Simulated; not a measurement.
# STe3La2, PBEsol: a self-consistent calculation at fixed positions

Program: an electronic-structure code (development build), plane waves with its own PAW datasets. The cell is a crystal's, with a point defect. It was generated, and needn't be a real material.

## Input

Lengths are in Å, energies in eV and positions fractional. Keys for the starting density, mixing and convergence are left out.

```yaml
crystal:
  lattice:
    - [4.501602, -0.022392, -0.018684]
    - [-0.022392, 4.49262, 0.012436]
    - [-0.037631, 0.025048, 8.895762]
  atoms:
    - { symbol: S, position: [0.0016, 0.988336, 0.001645] }
    - { symbol: Te, position: [0.495381, 0.511368, 0.017246] }
    - { symbol: Te, position: [0.488946, 0.99172, 0.660863] }
    - { symbol: Te, position: [0.996301, 0.501456, 0.35198] }
    - { symbol: La, position: [0.495383, 0.03449, 0.280335] }
    - { symbol: La, position: [0.013852, 0.483954, 0.734282] }
kpoints:
  mp_grid: { grid: [4, 4, 2], shift: [0.0, 0.0, 0.5] }
magnetization:
  spin_polarized: false
scf:
  occupations: { method: fermi_dirac, width: 0.0554 }
  lower_state_search: "off"
hamiltonian:
  pseudopotentials: { kind: paw }
  xc: pbesol
basis:
  ecutwfc: 420
```

## Result

- Free energy: -33920.0637 eV per cell, -5653.3440 eV per atom (its zero depends on the PAW datasets)
- Energy extrapolated to zero smearing: -33920.0476 eV per cell
- Valence electrons: 76
- k-points at the start of the run: 16
- Spin: not polarised

Electrons near each atom are the smooth valence density's integral over a sphere (radii in Å: S 1.32, Te 1.40, La 1.40). The spheres may overlap, only waves up to 11 Å⁻¹ are summed, and the values aren't ionic charges.

| Atom | Electrons |
|---|---|
| S 1 | 5.04 |
| Te 2 | 14.04 |
| Te 3 | 14.22 |
| Te 4 | 14.22 |
| La 5 | 8.17 |
| La 6 | 8.14 |

Long-wave Fourier components of the smooth valence density, as its integral over the cell times exp(-iG·r), in electrons:

| h k l | d, Å | Re | Im |
|---|---|---|---|
| 0 0 1 | 8.895 | 0.69 | -0.86 |
| 1 0 0 | 4.501 | -8.13 | -1.76 |
| 0 1 0 | 4.492 | -8.21 | -0.19 |
| 0 0 2 | 4.448 | -5.28 | -0.84 |
| 1 0 -1 | 4.030 | -9.19 | 6.31 |
| 0 1 1 | 4.019 | -8.42 | 9.92 |
| 1 0 1 | 4.003 | -6.72 | -6.37 |
| 0 1 -1 | 4.001 | -6.38 | -7.92 |
| 1 -1 0 | 3.196 | -15.8 | 0.01 |
| 1 0 -2 | 3.177 | -4.53 | -17.5 |
| 0 1 2 | 3.170 | -7.09 | -12.0 |
| 1 1 0 | 3.164 | -15.6 | -0.82 |
| 0 1 -2 | 3.152 | -8.66 | 15.8 |
| 1 0 2 | 3.151 | -6.37 | 18.3 |

This state isn't known to be the ground state.
